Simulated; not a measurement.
# MoP2O6, a composed functional: a self-consistent calculation at fixed positions

Program: an electronic-structure code (development build), plane waves with its own PAW datasets. The cell is a known structure type with other elements put in, at an estimated volume. It was generated, and needn't be a real material.

## Input

Lengths are in Å, energies in eV and positions fractional. Keys for the starting density, mixing and convergence are left out.

```yaml
crystal:
  lattice:
    - [4.927827, 0.0, 0.0]
    - [-2.463909, 4.267621, 0.0]
    - [0.0, 0.0, 4.413199]
  atoms:
    - { symbol: Mo, position: [0.0, 0.0, 0.0] }
    - { symbol: P, position: [0.33333, 0.66667, 0.5] }
    - { symbol: P, position: [0.66667, 0.33333, 0.5] }
    - { symbol: O, position: [0.3565, 0.0, 0.2677] }
    - { symbol: O, position: [0.0, 0.3565, 0.2677] }
    - { symbol: O, position: [0.6435, 0.6435, 0.2677] }
    - { symbol: O, position: [0.0, 0.6435, 0.7323] }
    - { symbol: O, position: [0.6435, 0.0, 0.7323] }
    - { symbol: O, position: [0.3565, 0.3565, 0.7323] }
kpoints:
  mp_grid: { grid: [3, 3, 2], shift: [0, 0, 0] }
magnetization:
  spin_polarized: false
scf:
  occupations: { method: fermi_dirac }
hamiltonian:
  pseudopotentials: { kind: paw }
  xc: { exchange: pbesol, correlation: pbesol, exx: { coeff: 0.325 } }
basis:
  ecutwfc: 420
```

## Result

The hybrid ran on the mesh above. Its free energy and density were then corrected to a 4×4×4 mesh, by adding the change that a PBEsol run showed between the two meshes.

- Free energy: -9789.5752 eV per cell, -1087.7306 eV per atom (its zero depends on the PAW datasets)
- Valence electrons: 60
- k-points at the start of the run: 6
- Spin: not polarised

Electrons near each atom are the smooth valence density's integral over a sphere (radii in Å: Mo 1.40, P 1.39, O 0.95). The spheres may overlap, only waves up to 11 Å⁻¹ are summed, and the values aren't ionic charges.

| Atom | Electrons |
|---|---|
| Mo 1 | 12.66 |
| P 2 | 5.82 |
| P 3 | 5.82 |
| O 4 | 5.73 |
| O 5 | 5.73 |
| O 6 | 5.73 |
| O 7 | 5.73 |
| O 8 | 5.73 |
| O 9 | 5.73 |

Long-wave Fourier components of the smooth valence density, as its integral over the cell times exp(-iG·r), in electrons:

| h k l | d, Å | Re | Im |
|---|---|---|---|
| 0 0 1 | 4.413 | 1.37 | 0.00 |
| 0 1 0 | 4.268 | 4.84 | 0.00 |
| 1 0 0 | 4.268 | 4.84 | 0.00 |
| 1 -1 0 | 4.268 | 4.84 | 0.00 |
| 0 1 1 | 3.068 | 9.57 | 0.00 |
| 0 1 -1 | 3.068 | 9.57 | 0.00 |
| 1 0 1 | 3.068 | 9.57 | 0.00 |
| 1 0 -1 | 3.068 | 9.57 | 0.00 |
| 1 -1 1 | 3.068 | 9.57 | 0.00 |
| 1 -1 -1 | 3.068 | 9.57 | 0.00 |
| 1 1 0 | 2.464 | -3.67 | 0.00 |
| 1 -2 0 | 2.464 | -3.67 | 0.00 |
| 2 -1 0 | 2.464 | -3.67 | 0.00 |
| 0 0 2 | 2.207 | -13.2 | 0.00 |

This state isn't known to be the ground state.
